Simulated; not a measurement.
# CaBi, a composed functional: a self-consistent calculation at fixed positions

Program: an electronic-structure code (development build), plane waves with its own PAW datasets. The cell is a known structure type with other elements put in, then strained and with its atoms displaced. It was generated, and needn't be a real material.

## Input

Lengths are in Å, energies in eV and positions fractional. Keys for the starting density, mixing and convergence are left out.

```yaml
crystal:
  lattice:
    - [-0.008927, 3.136638, 3.171658]
    - [3.142056, -0.022485, 3.185217]
    - [3.148754, 3.156894, -0.029183]
  atoms:
    - { symbol: Ca, position: [0.003879, 0.987647, 0.012775] }
    - { symbol: Bi, position: [0.471316, 0.483948, 0.582361] }
kpoints:
  mp_grid: { grid: [5, 5, 5], shift: [0.5, 0.5, 0.0] }
magnetization:
  spin_polarized: false
scf:
  occupations: { method: gaussian, width: 0.1878 }
  lower_state_search: "off"
hamiltonian:
  pseudopotentials: { kind: paw }
  xc:
    exchange: { pbe: { weight: 1.0, kappa: 0.875, mu: 0.2515 } }
    correlation: lyp
basis:
  ecutwfc: 420
```

## Result

- Free energy: -14266.4402 eV per cell, -7133.2201 eV per atom (its zero depends on the PAW datasets)
- Energy extrapolated to zero smearing: -14266.4168 eV per cell
- Valence electrons: 25
- k-points at the start of the run: 63
- Spin: not polarised

Electrons near each atom are the smooth valence density's integral over a sphere (radii in Å: Ca 1.40, Bi 1.40). The spheres may overlap, only waves up to 11 Å⁻¹ are summed, and the values aren't ionic charges.

| Atom | Electrons |
|---|---|
| Ca 1 | 8.52 |
| Bi 2 | 13.03 |

Long-wave Fourier components of the smooth valence density, as its integral over the cell times exp(-iG·r), in electrons:

| h k l | d, Å | Re | Im |
|---|---|---|---|
| 0 0 1 | 3.678 | -1.88 | 4.26 |
| 0 1 0 | 3.668 | -3.08 | -0.46 |
| 1 0 0 | 3.647 | -2.94 | -1.88 |
| 1 1 1 | 3.634 | -2.81 | 2.07 |
| 1 1 0 | 3.193 | 14.0 | 2.66 |
| 1 0 1 | 3.158 | 13.7 | -3.38 |
| 0 1 1 | 3.150 | 13.4 | -3.39 |
| 0 1 -1 | 2.260 | 8.55 | 3.77 |
| 1 0 -1 | 2.248 | 8.27 | 3.64 |
| 1 2 1 | 2.237 | 9.39 | -0.50 |
| 1 -1 0 | 2.231 | 9.38 | -0.01 |
| 2 1 1 | 2.230 | 9.40 | -0.51 |
| 1 1 2 | 2.229 | 7.98 | -4.04 |
| 1 1 -1 | 1.931 | 0.63 | -2.42 |

This state isn't known to be the ground state.
